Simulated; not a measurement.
# Si2CeAg2, r2SCAN: a self-consistent calculation at fixed positions

Program: an electronic-structure code (development build), plane waves with its own PAW datasets. The cell is strained, with displaced atoms. It was generated, and needn't be a real material.

## Input

Lengths are in Å, energies in eV and positions fractional. Keys for the starting density, mixing and convergence are left out.

```yaml
crystal:
  lattice:
    - [-0.004654, 4.274443, -0.003018]
    - [4.277965, -0.004654, -0.013842]
    - [2.153994, 2.138675, -5.348158]
  atoms:
    - { symbol: Si, position: [0.349316, 0.356526, 0.268716] }
    - { symbol: Si, position: [0.532379, 0.608806, 0.770398] }
    - { symbol: Ce, position: [0.985707, 0.010185, 0.018948] }
    - { symbol: Ag, position: [0.72431, 0.219854, 0.493063] }
    - { symbol: Ag, position: [0.197035, 0.70636, 0.518426] }
kpoints:
  mp_grid: { grid: [5, 5, 4], shift: [0.5, 0.5, 0.5] }
magnetization:
  spin_polarized: false
scf:
  occupations: { method: gaussian, width: 0.0124 }
  lower_state_search: standard
hamiltonian:
  pseudopotentials: { kind: paw }
  xc: r2scan
basis:
  ecutwfc: 500
```

## Result

- Free energy: -23076.9232 eV per cell, -4615.3846 eV per atom (its zero depends on the PAW datasets)
- Energy extrapolated to zero smearing: -23076.9230 eV per cell
- Valence electrons: 58
- k-points at the start of the run: 50
- Spin: not polarised

Electrons near each atom are the smooth valence density's integral over a sphere (radii in Å: Si 1.40, Ce 1.40, Ag 1.40). The spheres may overlap, only waves up to 11 Å⁻¹ are summed, and the values aren't ionic charges.

| Atom | Electrons |
|---|---|
| Si 1 | 3.51 |
| Si 2 | 3.42 |
| Ce 3 | 9.24 |
| Ag 4 | 18.38 |
| Ag 5 | 18.38 |

Long-wave Fourier components of the smooth valence density, as the integral over the cell of the density times exp(-iG·r), in electrons:

| h k l | d, Å | Re | Im |
|---|---|---|---|
| 0 0 1 | 5.340 | -24.3 | 0.16 |
| 0 1 1 | 3.980 | 2.60 | -1.42 |
| 1 0 1 | 3.970 | 4.36 | -0.81 |
| 1 0 0 | 3.966 | 5.98 | -0.03 |
| 0 1 0 | 3.962 | 2.62 | -1.05 |
| 1 -1 0 | 3.027 | -18.9 | 0.89 |
| 1 1 1 | 3.020 | -16.5 | -10.6 |
| 0 1 2 | 2.745 | 7.46 | -0.85 |
| 1 0 2 | 2.737 | 3.37 | -0.71 |
| 1 0 -1 | 2.733 | 0.70 | 0.08 |
| 0 1 -1 | 2.728 | 7.59 | 1.22 |
| 0 0 2 | 2.670 | 24.6 | -2.10 |
| 1 -1 -1 | 2.637 | 26.2 | 2.19 |
| 1 1 2 | 2.635 | 24.0 | 8.21 |

This state isn't known to be the ground state. Spin polarisation was switched off, and a magnetic state may lie much lower.
